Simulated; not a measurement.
# Ge2Be2P3, PBE: a self-consistent calculation at fixed positions

Program: an electronic-structure code (development build), plane waves with its own PAW datasets. The cell is a crystal's, with a point defect. It was generated, and needn't be a real material.

## Input

Lengths are in Å, energies in eV and positions fractional. Keys for the starting density, mixing and convergence are left out.

```yaml
crystal:
  lattice:
    - [-0.071363, 5.169548, 0.064062]
    - [5.487395, -0.071363, -0.055784]
    - [2.760344, 2.489, -4.978236]
  atoms:
    - { symbol: Ge, position: [0.500612, 0.513535, 0.968223] }
    - { symbol: Ge, position: [0.255659, 0.750476, 0.489938] }
    - { symbol: Be, position: [0.045311, 0.04843, 0.957322] }
    - { symbol: Be, position: [0.721222, 0.225556, 0.517886] }
    - { symbol: P, position: [0.382172, 0.430551, 0.731007] }
    - { symbol: P, position: [0.619721, 0.138687, 0.261681] }
    - { symbol: P, position: [0.174627, 0.609604, 0.227745] }
kpoints:
  mp_grid: { grid: [4, 4, 4], shift: [0.0, 0.5, 0.0] }
magnetization:
  spin_polarized: false
scf:
  occupations: { method: fermi_dirac }
  lower_state_search: "off"
hamiltonian:
  pseudopotentials: { kind: paw }
  xc: pbe
basis:
  ecutwfc: 420
```

## Result

- Free energy: -11038.6484 eV per cell, -1576.9498 eV per atom (its zero depends on the PAW datasets)
- Energy extrapolated to zero smearing: -11038.6059 eV per cell
- Valence electrons: 47
- k-points at the start of the run: 32
- Spin: not polarised

Electrons near each atom are the smooth valence density's integral over a sphere (radii in Å: Ge 1.40, Be 1.31, P 1.39). The spheres may overlap, only waves up to 11 Å⁻¹ are summed, and the values aren't ionic charges.

| Atom | Electrons |
|---|---|
| Ge 1 | 13.56 |
| Ge 2 | 13.42 |
| Be 3 | 1.49 |
| Be 4 | 1.65 |
| P 5 | 5.29 |
| P 6 | 4.68 |
| P 7 | 4.77 |

Long-wave Fourier components of the smooth valence density, as its integral over the cell times exp(-iG·r), in electrons:

| h k l | d, Å | Re | Im |
|---|---|---|---|
| 0 0 1 | 4.981 | -0.47 | -1.41 |
| 0 1 1 | 4.846 | -9.13 | -14.0 |
| 0 1 0 | 4.764 | -14.0 | 9.45 |
| 1 0 0 | 4.632 | -14.5 | -13.7 |
| 1 0 1 | 4.542 | -8.34 | 6.42 |
| 1 -1 0 | 3.812 | -2.57 | 2.69 |
| 1 1 1 | 3.712 | 2.48 | 0.55 |
| 1 -1 -1 | 3.074 | 20.1 | -7.42 |
| 1 1 0 | 2.982 | 21.0 | 3.81 |
| 1 -1 1 | 2.982 | 19.5 | 8.36 |
| 1 1 2 | 2.971 | 19.2 | -1.62 |
| 0 1 2 | 2.866 | -7.63 | 7.76 |
| 1 0 -1 | 2.824 | -8.27 | 11.1 |
| 0 1 -1 | 2.815 | -9.77 | -4.84 |

This state isn't known to be the ground state.
